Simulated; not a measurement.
# Ni2Er, PBE +U: a self-consistent calculation at fixed positions

Program: an electronic-structure code (development build), plane waves with its own PAW datasets. The cell is a known structure type with other elements put in, at an estimated volume. It was generated, and needn't be a real material.

## Input

Lengths are in Å, energies in eV and positions fractional. Keys for the starting density, mixing and convergence are left out.

```yaml
crystal:
  lattice:
    - [1.89094976, 3.27522015, 0.0]
    - [-1.89094976, 3.27522015, 0.0]
    - [0.0, 0.0, 3.66700602]
  atoms:
    - { symbol: Ni, position: [0.3333, 0.3334, 0.5], spin: 2.0 }
    - { symbol: Ni, position: [0.6666, 0.6667, 0.5], spin: -2.0 }
    - { symbol: Er, position: [0.0, 0.0, 0.0], spin: 3.0 }
kpoints:
  mp_grid: { grid: [6, 6, 5], shift: [0.0, 0.0, 0.5] }
magnetization:
  spin_polarized: true
scf:
  occupations: { method: fermi_dirac, width: 0.0571 }
hamiltonian:
  pseudopotentials: { kind: paw }
  xc: pbe
  hubbard:
    projectors: all-electron-ortho-atomic
    sites: [{ species: Ni, l: d, u_eff: 1.88 }]
basis:
  ecutwfc: 420
```

## Result

- Free energy: -23765.4410 eV per cell, -7921.8137 eV per atom (its zero depends on the PAW datasets)
- Energy extrapolated to zero smearing: -23765.4117 eV per cell
- Valence electrons: 58
- k-points at the start of the run: 92 (the crystal's symmetry wasn't imposed)
- Spin: collinear
- Total spin moment of the cell: about 2.4 μB

Electrons near each atom are the smooth valence density's integral over a sphere (radii in Å: Ni 1.38, Er 1.40). The spheres may overlap, only waves up to 11 Å⁻¹ are summed, and the values aren't ionic charges. The spin moments are the program's own, from other spheres that don't overlap.

| Atom | Electrons | Spin moment, μB |
|---|---|---|
| Ni 1 | 18.19 | -0.16 |
| Ni 2 | 18.19 | -0.16 |
| Er 3 | 19.98 | 2.67 |

Long-wave Fourier components of the smooth valence density, as its integral over the cell times exp(-iG·r), in electrons:

| h k l | d, Å | Re | Im |
|---|---|---|---|
| 0 0 1 | 3.667 | -13.5 | 0.00 |
| 0 1 0 | 3.275 | 1.07 | 0.00 |
| 1 0 0 | 3.275 | 1.07 | 0.00 |
| 1 1 0 | 3.275 | 1.08 | 0.00 |
| 0 1 1 | 2.443 | 24.5 | 0.00 |
| 0 1 -1 | 2.443 | 24.5 | 0.00 |
| 1 0 1 | 2.443 | 24.5 | 0.00 |
| 1 0 -1 | 2.443 | 24.5 | 0.00 |
| 1 1 1 | 2.443 | 24.5 | 0.00 |
| 1 1 -1 | 2.443 | 24.5 | 0.00 |
| 1 -1 0 | 1.891 | 29.5 | 0.01 |
| 1 2 0 | 1.891 | 29.5 | -0.01 |
| 2 1 0 | 1.891 | 29.5 | 0.01 |
| 0 0 2 | 1.833 | 28.4 | 0.00 |

This state isn't known to be the ground state. An open f shell has many self-consistent states, and a run often ends in a higher one.
